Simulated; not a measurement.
# Rh2O2, PBE: a self-consistent calculation at fixed positions

Program: an electronic-structure code (development build), plane waves with its own PAW datasets. The cell is a known structure type with other elements put in, then strained and with its atoms displaced. It was generated, and needn't be a real material.

## Input

Lengths are in Å, energies in eV and positions fractional. Keys for the starting density, mixing and convergence are left out.

```yaml
crystal:
  lattice:
    - [2.989383, 0.001641, -0.001281]
    - [1.492197, -4.549117, 0.002349]
    - [0.001608, 0.002467, -3.755387]
  atoms:
    - { symbol: Rh, position: [0.179488, 0.847919, 0.751856] }
    - { symbol: Rh, position: [0.878915, 0.164355, 0.223878] }
    - { symbol: O, position: [0.371726, 0.321495, 0.693812] }
    - { symbol: O, position: [0.657266, 0.748702, 0.309446] }
kpoints:
  mp_grid: { grid: [6, 4, 5], shift: [0.0, 0.0, 0.0] }
magnetization:
  spin_polarized: false
scf:
  occupations: { method: fermi_dirac }
  lower_state_search: "off"
hamiltonian:
  pseudopotentials: { kind: paw }
  xc: pbe
basis:
  ecutwfc: 420
```

## Result

- Free energy: -13933.7291 eV per cell, -3483.4323 eV per atom (its zero depends on the PAW datasets)
- Energy extrapolated to zero smearing: -13933.6411 eV per cell
- Valence electrons: 46
- k-points at the start of the run: 62
- Spin: not polarised

Electrons near each atom are the smooth valence density's integral over a sphere (radii in Å: Rh 1.40, O 0.95). The spheres may overlap, only waves up to 11 Å⁻¹ are summed, and the values aren't ionic charges.

| Atom | Electrons |
|---|---|
| Rh 1 | 16.09 |
| Rh 2 | 16.05 |
| O 3 | 5.39 |
| O 4 | 5.44 |

Long-wave Fourier components of the smooth valence density, as its integral over the cell times exp(-iG·r), in electrons:

| h k l | d, Å | Re | Im |
|---|---|---|---|
| 0 1 0 | 4.550 | 12.5 | -0.08 |
| 0 0 1 | 3.755 | -1.32 | 0.23 |
| 0 1 -1 | 2.898 | 11.1 | -0.59 |
| 0 1 1 | 2.894 | -7.89 | -2.55 |
| 1 0 0 | 2.841 | 6.52 | -1.68 |
| 1 1 0 | 2.839 | 14.8 | -2.85 |
| 0 2 0 | 2.275 | -11.9 | 3.08 |
| 1 0 1 | 2.267 | 20.0 | -2.11 |
| 1 1 1 | 2.265 | -2.67 | 1.00 |
| 1 0 -1 | 2.264 | -15.1 | 3.35 |
| 1 1 -1 | 2.264 | 8.30 | -2.56 |
| 1 -1 0 | 2.130 | 0.58 | 1.47 |
| 1 2 0 | 2.128 | 12.2 | -4.87 |
| 0 2 -1 | 1.947 | 14.9 | -3.44 |

This state isn't known to be the ground state.
